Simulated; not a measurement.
# AuCu, r2SCAN: a self-consistent calculation at fixed positions

Program: an electronic-structure code (development build), plane waves with its own PAW datasets. The cell matches entry 9004223 of the Crystallography Open Database, at 1.000 times its volume per atom.

## Input

Lengths are in Å, energies in eV and positions fractional. Keys for the starting density, mixing and convergence are left out.

```yaml
crystal:
  lattice:
    - [2.79956753, 0.0, 0.0]
    - [0.0, 2.79956753, 0.0]
    - [0.0, 0.0, 3.66943315]
  atoms:
    - { symbol: Au, position: [0.0, 0.0, 0.0] }
    - { symbol: Cu, position: [0.5, 0.5, 0.5] }
kpoints:
  mp_grid: { grid: [6, 6, 5], shift: [0.5, 0.5, 0.0] }
magnetization:
  spin_polarized: false
scf:
  occupations: { method: cold, width: 0.1892 }
  lower_state_search: "off"
hamiltonian:
  pseudopotentials: { kind: paw }
  xc: r2scan
basis:
  ecutwfc: 500
```

## Result

- Free energy: -19794.8818 eV per cell, -9897.4409 eV per atom (its zero depends on the PAW datasets)
- Energy extrapolated to zero smearing: -19794.8782 eV per cell
- Valence electrons: 38
- k-points at the start of the run: 18
- Spin: not polarised

Electrons near each atom are the smooth valence density's integral over a sphere (radii in Å: Au 1.40, Cu 1.40). The spheres may overlap, only waves up to 11 Å⁻¹ are summed, and the values aren't ionic charges.

| Atom | Electrons |
|---|---|
| Au 1 | 18.07 |
| Cu 2 | 18.58 |

Long-wave Fourier components of the smooth valence density, as its integral over the cell times exp(-iG·r), in electrons:

| h k l | d, Å | Re | Im |
|---|---|---|---|
| 0 0 1 | 3.669 | -2.16 | 0.00 |
| 0 1 0 | 2.800 | -3.13 | 0.00 |
| 1 0 0 | 2.800 | -3.13 | 0.00 |
| 0 1 1 | 2.226 | 20.7 | 0.00 |
| 0 1 -1 | 2.226 | 20.7 | 0.00 |
| 1 0 1 | 2.226 | 20.7 | 0.00 |
| 1 0 -1 | 2.226 | 20.7 | 0.00 |
| 1 1 0 | 1.980 | 18.3 | 0.00 |
| 1 -1 0 | 1.980 | 18.3 | 0.00 |
| 0 0 2 | 1.835 | 16.6 | 0.00 |
| 1 1 1 | 1.742 | -4.72 | 0.00 |
| 1 1 -1 | 1.742 | -4.72 | 0.00 |
| 1 -1 1 | 1.742 | -4.72 | 0.00 |
| 1 -1 -1 | 1.742 | -4.72 | 0.00 |

This state isn't known to be the ground state.
